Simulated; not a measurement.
# Cs4S8Ge2Li2, a composed functional: a self-consistent calculation at fixed positions

Program: an electronic-structure code (development build), plane waves with its own PAW datasets. The cell is a slab in vacuum. It was generated, and needn't be a real material.

## Input

Lengths are in Å, energies in eV and positions fractional. Keys for the starting density, mixing and convergence are left out.

```yaml
crystal:
  lattice:
    - [9.857992, 0.0, 0.0]
    - [3.470977, 11.046958, 0.0]
    - [0.0, 0.0, 20.96729232]
  atoms:
    - { symbol: Cs, position: [0.549185, 0.863429, 0.58718293] }
    - { symbol: Cs, position: [0.933172, 0.418128, 0.46426182] }
    - { symbol: S, position: [0.608328, 0.355452, 0.42509644] }
    - { symbol: S, position: [0.49658, 0.695906, 0.41707477] }
    - { symbol: Ge, position: [0.395724, 0.332683, 0.4574572] }
    - { symbol: Ge, position: [0.058602, 0.970212, 0.59460669] }
    - { symbol: S, position: [0.459681, 0.143719, 0.5164863] }
    - { symbol: S, position: [0.010781, 0.158697, 0.53589745] }
    - { symbol: S, position: [0.821911, 0.748739, 0.46423926] }
    - { symbol: S, position: [0.628663, 0.541862, 0.59309433] }
    - { symbol: Li, position: [0.487814, 0.535378, 0.48867523] }
    - { symbol: Li, position: [0.975912, 0.739922, 0.55517189] }
    - { symbol: S, position: [0.301295, 0.464824, 0.52803902] }
    - { symbol: S, position: [0.19115, 0.821704, 0.52615305] }
    - { symbol: Cs, position: [0.806209, 0.050593, 0.42745954] }
    - { symbol: Cs, position: [0.274497, 0.013218, 0.40539331] }
kpoints:
  mp_grid: { grid: [2, 2, 1], shift: [0.0, 0.0, 0.0] }
magnetization:
  spin_polarized: false
scf:
  occupations: { method: methfessel_paxton, width: 0.0133 }
  lower_state_search: "off"
hamiltonian:
  pseudopotentials: { kind: paw }
  xc: { exchange: r2scan, correlation: pbe }
efield:
  axis: 3
  dipole_correction: true
  amplitude: 0.143
basis:
  ecutwfc: 500
```

## Result

- Free energy: -39007.2781 eV per cell, -2437.9549 eV per atom (its zero depends on the PAW datasets)
- Energy extrapolated to zero smearing: -39007.2772 eV per cell
- Valence electrons: 118
- k-points at the start of the run: 4
- Spin: not polarised

Electrons near each atom are the smooth valence density's integral over a sphere (radii in Å: Cs 1.40, S 1.32, Ge 1.40, Li 1.40). The spheres may overlap, only waves up to 11 Å⁻¹ are summed, and the values aren't ionic charges.

| Atom | Electrons |
|---|---|
| Cs 1 | 6.68 |
| Cs 2 | 6.69 |
| S 3 | 5.24 |
| S 4 | 4.94 |
| Ge 5 | 13.00 |
| Ge 6 | 12.63 |
| S 7 | 5.15 |
| S 8 | 5.18 |
| S 9 | 5.05 |
| S 10 | 4.94 |
| Li 11 | 2.86 |
| Li 12 | 2.44 |
| S 13 | 5.30 |
| S 14 | 5.20 |
| Cs 15 | 6.69 |
| Cs 16 | 6.68 |

Long-wave Fourier components of the smooth valence density, as its integral over the cell times exp(-iG·r), in electrons:

| h k l | d, Å | Re | Im |
|---|---|---|---|
| 0 0 1 | 20.967 | -106 | -0.95 |
| 0 1 0 | 11.047 | 9.77 | -4.18 |
| 0 0 2 | 10.484 | 75.7 | 2.49 |
| 0 1 1 | 9.773 | -14.9 | 11.0 |
| 0 1 -1 | 9.773 | 1.68 | -0.53 |
| 1 0 0 | 9.405 | -8.33 | -7.12 |
| 1 0 1 | 8.581 | 8.90 | 14.8 |
| 1 0 -1 | 8.581 | 6.07 | -0.85 |
| 1 1 0 | 8.534 | 14.8 | -1.58 |
| 1 1 1 | 7.904 | -7.87 | 3.22 |
| 1 1 -1 | 7.904 | -16.3 | -5.39 |
| 0 1 2 | 7.604 | 12.7 | -18.3 |
| 0 1 -2 | 7.604 | -15.5 | 2.68 |
| 1 0 2 | 7.001 | -8.72 | -20.0 |

This state isn't known to be the ground state.
